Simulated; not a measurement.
# Lu2I2O2, a composed functional: a self-consistent calculation at fixed positions

Program: an electronic-structure code (development build), plane waves with its own PAW datasets. The cell is strained, with displaced atoms. It was generated, and needn't be a real material.

## Input

Lengths are in Å, energies in eV and positions fractional. Keys for the starting density, mixing and convergence are left out.

```yaml
crystal:
  lattice:
    - [3.969129, -0.008334, 0.014276]
    - [-0.008334, 3.918785, 0.004182]
    - [0.033999, 0.009959, 9.400967]
  atoms:
    - { symbol: Lu, position: [0.75226, 0.76342, 0.380197] }
    - { symbol: Lu, position: [0.232076, 0.248501, 0.611715] }
    - { symbol: I, position: [0.255019, 0.248566, 0.16227] }
    - { symbol: I, position: [0.765582, 0.751923, 0.816477] }
    - { symbol: O, position: [0.753047, 0.259396, 0.48449] }
    - { symbol: O, position: [0.236147, 0.740329, 0.496974] }
kpoints:
  mp_grid: { grid: [3, 3, 1], shift: [0, 0, 0] }
magnetization:
  spin_polarized: false
scf:
  occupations: { method: methfessel_paxton, width: 0.2573 }
hamiltonian:
  pseudopotentials: { kind: paw }
  xc: { preset: r2scan0, exx: 0.394 }
basis:
  ecutwfc: 500
```

## Result

The hybrid ran on the mesh above. Its free energy and density were then corrected to a 5×5×2 mesh, by adding the change that an r2SCAN run showed between the two meshes.

- Free energy: -45677.8216 eV per cell, -7612.9703 eV per atom (its zero depends on the PAW datasets)
- Valence electrons: 96
- k-points at the start of the run: 5
- Spin: not polarised

Electrons near each atom are the smooth valence density's integral over a sphere (radii in Å: Lu 1.40, I 1.40, O 0.95). The spheres may overlap, only waves up to 11 Å⁻¹ are summed, and the values aren't ionic charges.

| Atom | Electrons |
|---|---|
| Lu 1 | 22.85 |
| Lu 2 | 22.78 |
| I 3 | 15.13 |
| I 4 | 15.14 |
| O 5 | 5.81 |
| O 6 | 5.81 |

Long-wave Fourier components of the smooth valence density, as its integral over the cell times exp(-iG·r), in electrons:

| h k l | d, Å | Re | Im |
|---|---|---|---|
| 0 0 1 | 9.401 | -32.2 | -0.63 |
| 0 0 2 | 4.700 | 0.66 | -0.54 |
| 1 0 0 | 3.969 | 3.88 | 0.08 |
| 0 1 0 | 3.919 | 1.46 | -0.07 |
| 1 0 1 | 3.666 | 2.47 | 1.69 |
| 1 0 -1 | 3.647 | -6.68 | -3.44 |
| 0 1 1 | 3.620 | 3.20 | -1.63 |
| 0 1 -1 | 3.614 | -4.34 | 0.16 |
| 0 0 3 | 3.134 | -9.56 | -4.27 |
| 1 0 2 | 3.043 | -51.4 | -4.63 |
| 1 0 -2 | 3.022 | 51.7 | -3.37 |
| 0 1 2 | 3.013 | -50.5 | -2.65 |
| 0 1 -2 | 3.007 | 49.3 | -5.10 |
| 1 -1 0 | 2.795 | 42.8 | 1.37 |

This state isn't known to be the ground state.
